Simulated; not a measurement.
# Fe6Rb2Te6, PBE: a self-consistent calculation at fixed positions

Program: an electronic-structure code (development build), plane waves with its own PAW datasets. The cell is a known structure type with other elements put in, at an estimated volume. It was generated, and needn't be a real material.

## Input

Lengths are in Å, energies in eV and positions fractional. Keys for the starting density, mixing and convergence are left out.

```yaml
crystal:
  lattice:
    - [9.752621, 0.0, 0.0]
    - [-4.87631, 8.44602, 0.0]
    - [0.0, 0.0, 4.404847]
  atoms:
    - { symbol: Fe, position: [0.1701, 0.1493, 0.25] }
    - { symbol: Fe, position: [0.0208, 0.1701, 0.75] }
    - { symbol: Fe, position: [0.8507, 0.0208, 0.25] }
    - { symbol: Fe, position: [0.8299, 0.8507, 0.75] }
    - { symbol: Fe, position: [0.9792, 0.8299, 0.25] }
    - { symbol: Fe, position: [0.1493, 0.9792, 0.75] }
    - { symbol: Rb, position: [0.6667, 0.3333, 0.25] }
    - { symbol: Rb, position: [0.3334, 0.6667, 0.75] }
    - { symbol: Te, position: [0.0462, 0.357, 0.25] }
    - { symbol: Te, position: [0.6892, 0.0462, 0.75] }
    - { symbol: Te, position: [0.643, 0.6892, 0.25] }
    - { symbol: Te, position: [0.9538, 0.643, 0.75] }
    - { symbol: Te, position: [0.3108, 0.9538, 0.25] }
    - { symbol: Te, position: [0.357, 0.3108, 0.75] }
kpoints:
  mp_grid: { grid: [2, 2, 4], shift: [0.0, 0.0, 0.0] }
magnetization:
  spin_polarized: false
scf:
  occupations: { method: fermi_dirac, width: 0.016 }
  lower_state_search: "off"
hamiltonian:
  pseudopotentials: { kind: paw }
  xc: pbe
basis:
  ecutwfc: 420
```

## Result

- Free energy: -75296.3841 eV per cell, -5378.3132 eV per atom (its zero depends on the PAW datasets)
- Energy extrapolated to zero smearing: -75296.3719 eV per cell
- Valence electrons: 210
- k-points at the start of the run: 12
- Spin: not polarised

Electrons near each atom are the smooth valence density's integral over a sphere (radii in Å: Fe 1.40, Rb 1.40, Te 1.40). The spheres may overlap, only waves up to 11 Å⁻¹ are summed, and the values aren't ionic charges.

| Atom | Electrons |
|---|---|
| Fe 1 | 15.46 |
| Fe 2 | 15.46 |
| Fe 3 | 15.46 |
| Fe 4 | 15.46 |
| Fe 5 | 15.46 |
| Fe 6 | 15.46 |
| Rb 7 | 7.48 |
| Rb 8 | 7.48 |
| Te 9 | 14.06 |
| Te 10 | 14.06 |
| Te 11 | 14.07 |
| Te 12 | 14.06 |
| Te 13 | 14.06 |
| Te 14 | 14.07 |

Long-wave Fourier components of the smooth valence density, as its integral over the cell times exp(-iG·r), in electrons:

| h k l | d, Å | Re | Im |
|---|---|---|---|
| 0 1 0 | 8.446 | 53.9 | 0.00 |
| 1 0 0 | 8.446 | 53.9 | 0.00 |
| 1 -1 0 | 8.446 | 53.9 | 0.00 |
| 1 1 0 | 4.876 | -5.51 | 0.00 |
| 1 -2 0 | 4.876 | -5.51 | 0.00 |
| 2 -1 0 | 4.876 | -5.51 | -0.01 |
| 0 2 0 | 4.223 | -4.94 | 0.00 |
| 2 0 0 | 4.223 | -4.93 | 0.00 |
| 2 -2 0 | 4.223 | -4.93 | 0.00 |
| 0 1 1 | 3.906 | -1.22 | 0.00 |
| 0 1 -1 | 3.906 | 1.22 | 0.00 |
| 1 0 1 | 3.906 | 1.22 | 0.00 |
| 1 0 -1 | 3.906 | -1.22 | 0.00 |
| 1 -1 1 | 3.906 | -1.22 | 0.00 |

This state isn't known to be the ground state.
